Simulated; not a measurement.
# Al2CdAgTe4, PBE: a self-consistent calculation at fixed positions

Program: an electronic-structure code (development build), plane waves with its own PAW datasets. The cell is a crystal's, with a point defect. It was generated, and needn't be a real material.

## Input

Lengths are in Å, energies in eV and positions fractional. Keys for the starting density, mixing and convergence are left out.

```yaml
crystal:
  lattice:
    - [0.106421, 6.479499, 0.055803]
    - [6.361016, 0.106421, 0.022887]
    - [3.212216, 3.240533, -5.869188]
  atoms:
    - { symbol: Al, position: [0.499349, 0.505466, 0.983433] }
    - { symbol: Al, position: [0.243294, 0.773744, 0.485282] }
    - { symbol: Cd, position: [0.04529, 0.004233, 0.01648] }
    - { symbol: Ag, position: [0.71053, 0.216196, 0.53778] }
    - { symbol: Te, position: [0.365384, 0.399392, 0.757413] }
    - { symbol: Te, position: [0.610538, 0.171068, 0.269587] }
    - { symbol: Te, position: [0.883255, 0.834656, 0.774228] }
    - { symbol: Te, position: [0.138702, 0.614952, 0.229561] }
kpoints:
  mp_grid: { grid: [3, 3, 3], shift: [0.5, 0.0, 0.5] }
magnetization:
  spin_polarized: false
scf:
  occupations: { method: fermi_dirac }
  lower_state_search: "off"
hamiltonian:
  pseudopotentials: { kind: paw }
  xc: pbe
basis:
  ecutwfc: 420
```

## Result

- Free energy: -44840.5624 eV per cell, -5605.0703 eV per atom (its zero depends on the PAW datasets)
- Energy extrapolated to zero smearing: -44840.4919 eV per cell
- Valence electrons: 109
- k-points at the start of the run: 14
- Spin: not polarised

Electrons near each atom are the smooth valence density's integral over a sphere (radii in Å: Al 1.40, Cd 1.40, Ag 1.40, Te 1.40). The spheres may overlap, only waves up to 11 Å⁻¹ are summed, and the values aren't ionic charges.

| Atom | Electrons |
|---|---|
| Al 1 | 2.18 |
| Al 2 | 1.96 |
| Cd 3 | 18.85 |
| Ag 4 | 18.16 |
| Te 5 | 14.29 |
| Te 6 | 14.24 |
| Te 7 | 14.22 |
| Te 8 | 14.27 |

Long-wave Fourier components of the smooth valence density, as its integral over the cell times exp(-iG·r), in electrons:

| h k l | d, Å | Re | Im |
|---|---|---|---|
| 0 0 1 | 5.908 | 4.00 | 2.16 |
| 1 0 0 | 5.721 | 10.4 | 6.76 |
| 1 0 1 | 5.638 | 17.3 | -20.6 |
| 0 1 0 | 5.615 | 11.8 | -14.3 |
| 0 1 1 | 5.583 | 7.87 | 16.0 |
| 1 1 1 | 4.614 | -0.82 | -11.5 |
| 1 -1 0 | 4.464 | 0.39 | -8.74 |
| 1 1 0 | 3.667 | 30.2 | 45.0 |
| 1 1 2 | 3.606 | 23.6 | -49.2 |
| 1 -1 -1 | 3.574 | 33.3 | -39.3 |
| 1 -1 1 | 3.549 | 29.7 | 33.6 |
| 1 0 -1 | 3.391 | 23.1 | -17.2 |
| 0 1 -1 | 3.358 | 11.3 | 16.2 |
| 1 0 2 | 3.340 | 11.1 | 5.98 |

This state isn't known to be the ground state.
